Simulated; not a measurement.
# Sr2Au2Bi2Rb2CaH4, PBE: a self-consistent calculation at fixed positions

Program: an electronic-structure code (development build), plane waves with its own PAW datasets. The cell is a stack of two films. It was generated, and needn't be a real material.

## Input

Lengths are in Å, energies in eV and positions fractional. Keys for the starting density, mixing and convergence are left out.

```yaml
crystal:
  lattice:
    - [4.712917, -0.00519, 0.015991]
    - [2.366157, -8.748969, -0.032682]
    - [0.030918, 0.042081, 9.089319]
  atoms:
    - { symbol: Sr, position: [0.561522, 0.499588, 0.150161] }
    - { symbol: Sr, position: [0.82785, 0.968195, 0.065658] }
    - { symbol: Au, position: [0.383011, 0.820395, 0.357927] }
    - { symbol: Au, position: [0.171896, 0.231175, 0.125893] }
    - { symbol: Bi, position: [0.764187, 0.07328, 0.398924] }
    - { symbol: Bi, position: [0.029381, 0.554784, 0.309561] }
    - { symbol: Rb, position: [0.983342, 0.587008, 0.570125] }
    - { symbol: Rb, position: [0.289399, 0.025154, 0.711579] }
    - { symbol: Ca, position: [0.587174, 0.38881, 0.839684] }
    - { symbol: H, position: [0.710779, 0.133617, 0.911629] }
    - { symbol: H, position: [0.441799, 0.661187, 0.785627] }
    - { symbol: H, position: [0.603935, 0.317355, 0.648088] }
    - { symbol: H, position: [0.131966, 0.369897, 0.862287] }
kpoints:
  mp_grid: { grid: [4, 2, 2], shift: [0.5, 0.5, 0.5] }
magnetization:
  spin_polarized: false
scf:
  occupations: { method: fermi_dirac }
  lower_state_search: "off"
hamiltonian:
  pseudopotentials: { kind: paw }
  xc: pbe
basis:
  ecutwfc: 420
```

## Result

- Free energy: -66591.1846 eV per cell, -5122.3988 eV per atom (its zero depends on the PAW datasets)
- Energy extrapolated to zero smearing: -66591.1160 eV per cell
- Valence electrons: 120
- k-points at the start of the run: 8
- Spin: not polarised

Electrons near each atom are the smooth valence density's integral over a sphere (radii in Å: Sr 1.40, Au 1.40, Bi 1.40, Rb 1.40, Ca 1.40, H 0.66). The spheres may overlap, only waves up to 11 Å⁻¹ are summed, and the values aren't ionic charges.

| Atom | Electrons |
|---|---|
| Sr 1 | 8.21 |
| Sr 2 | 8.07 |
| Au 3 | 17.67 |
| Au 4 | 17.72 |
| Bi 5 | 12.73 |
| Bi 6 | 13.19 |
| Rb 7 | 7.70 |
| Rb 8 | 7.45 |
| Ca 9 | 8.55 |
| H 10 | 0.67 |
| H 11 | 0.58 |
| H 12 | 0.65 |
| H 13 | 0.61 |

Long-wave Fourier components of the smooth valence density, as its integral over the cell times exp(-iG·r), in electrons:

| h k l | d, Å | Re | Im |
|---|---|---|---|
| 0 0 1 | 9.089 | -4.76 | -36.7 |
| 0 1 0 | 8.746 | 2.00 | -5.98 |
| 0 1 -1 | 6.332 | -11.1 | -22.0 |
| 0 1 1 | 6.273 | 1.42 | -25.1 |
| 1 1 0 | 4.553 | -3.33 | -5.55 |
| 1 0 0 | 4.548 | 1.83 | -7.33 |
| 0 0 2 | 4.544 | -11.8 | 6.82 |
| 0 2 0 | 4.373 | 11.7 | -5.33 |
| 1 0 1 | 4.082 | -7.19 | -9.75 |
| 1 1 1 | 4.078 | -2.12 | 5.38 |
| 1 1 -1 | 4.064 | 4.31 | -9.56 |
| 1 0 -1 | 4.053 | 5.49 | 6.66 |
| 0 1 -2 | 4.048 | 28.1 | -6.21 |
| 0 1 2 | 4.017 | -8.53 | 2.29 |

This state isn't known to be the ground state.
